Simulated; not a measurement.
# Pt2Mg6Cs2, a composed functional: a self-consistent calculation at fixed positions

Program: an electronic-structure code (development build), plane waves with its own PAW datasets. The cell is a known structure type with other elements put in, at an estimated volume. It was generated, and needn't be a real material.

## Input

Lengths are in Å, energies in eV and positions fractional. Keys for the starting density, mixing and convergence are left out.

```yaml
crystal:
  lattice:
    - [0.0, 6.928173, 0.0]
    - [6.928173, 0.0, 0.0]
    - [3.464087, 3.464087, -5.056463]
  atoms:
    - { symbol: Pt, position: [0.0, 0.0, 0.0] }
    - { symbol: Pt, position: [0.5, 0.5, 0.0] }
    - { symbol: Mg, position: [0.2258, 0.2258, 0.0] }
    - { symbol: Mg, position: [0.2258, 0.7742, 0.0] }
    - { symbol: Mg, position: [0.7742, 0.7742, 0.0] }
    - { symbol: Mg, position: [0.7742, 0.2258, 0.0] }
    - { symbol: Mg, position: [0.7139, 0.7139, 0.5722] }
    - { symbol: Mg, position: [0.2861, 0.2861, 0.4278] }
    - { symbol: Cs, position: [0.75, 0.25, 0.5] }
    - { symbol: Cs, position: [0.25, 0.75, 0.5] }
kpoints:
  mp_grid: { grid: [2, 2, 2], shift: [0, 0, 0] }
magnetization:
  spin_polarized: false
scf:
  occupations: { method: fermi_dirac }
hamiltonian:
  pseudopotentials: { kind: paw }
  xc:
    exchange: hjs_pbesol
    correlation: pbesol
    exx: { coeff: 0.223, omega: 0.216 }
basis:
  ecutwfc: 420
```

## Result

The hybrid ran on the mesh above. Its free energy and density were then corrected to a 3×3×4 mesh, by adding the change that a PBEsol run showed between the two meshes.

- Free energy: -47547.6600 eV per cell, -4754.7660 eV per atom (its zero depends on the PAW datasets)
- Valence electrons: 114
- k-points at the start of the run: 4
- Spin: not polarised

Electrons near each atom are the smooth valence density's integral over a sphere (radii in Å: Pt 1.40, Mg 1.40, Cs 1.40). The spheres may overlap, only waves up to 11 Å⁻¹ are summed, and the values aren't ionic charges.

| Atom | Electrons |
|---|---|
| Pt 1 | 17.46 |
| Pt 2 | 17.32 |
| Mg 3 | 9.39 |
| Mg 4 | 9.39 |
| Mg 5 | 9.39 |
| Mg 6 | 9.39 |
| Mg 7 | 9.40 |
| Mg 8 | 9.40 |
| Cs 9 | 6.74 |
| Cs 10 | 6.74 |

Long-wave Fourier components of the smooth valence density, as its integral over the cell times exp(-iG·r), in electrons:

| h k l | d, Å | Re | Im |
|---|---|---|---|
| 0 1 1 | 5.716 | 1.37 | 0.00 |
| 1 0 0 | 5.716 | 1.37 | 0.00 |
| 1 0 1 | 5.716 | 1.37 | 0.00 |
| 0 1 0 | 5.716 | 1.37 | 0.00 |
| 0 0 1 | 5.056 | 37.6 | 0.00 |
| 1 1 1 | 4.899 | 36.4 | 0.00 |
| 1 -1 0 | 4.899 | 36.4 | 0.00 |
| 1 -1 -1 | 3.518 | 20.0 | 0.00 |
| 1 1 0 | 3.518 | 20.0 | 0.00 |
| 1 1 2 | 3.518 | 20.0 | 0.00 |
| 1 -1 1 | 3.518 | 20.0 | 0.00 |
| 0 2 1 | 3.464 | 18.7 | 0.00 |
| 2 0 1 | 3.464 | 18.7 | 0.00 |
| 0 1 2 | 3.031 | 13.3 | 0.00 |

This state isn't known to be the ground state.
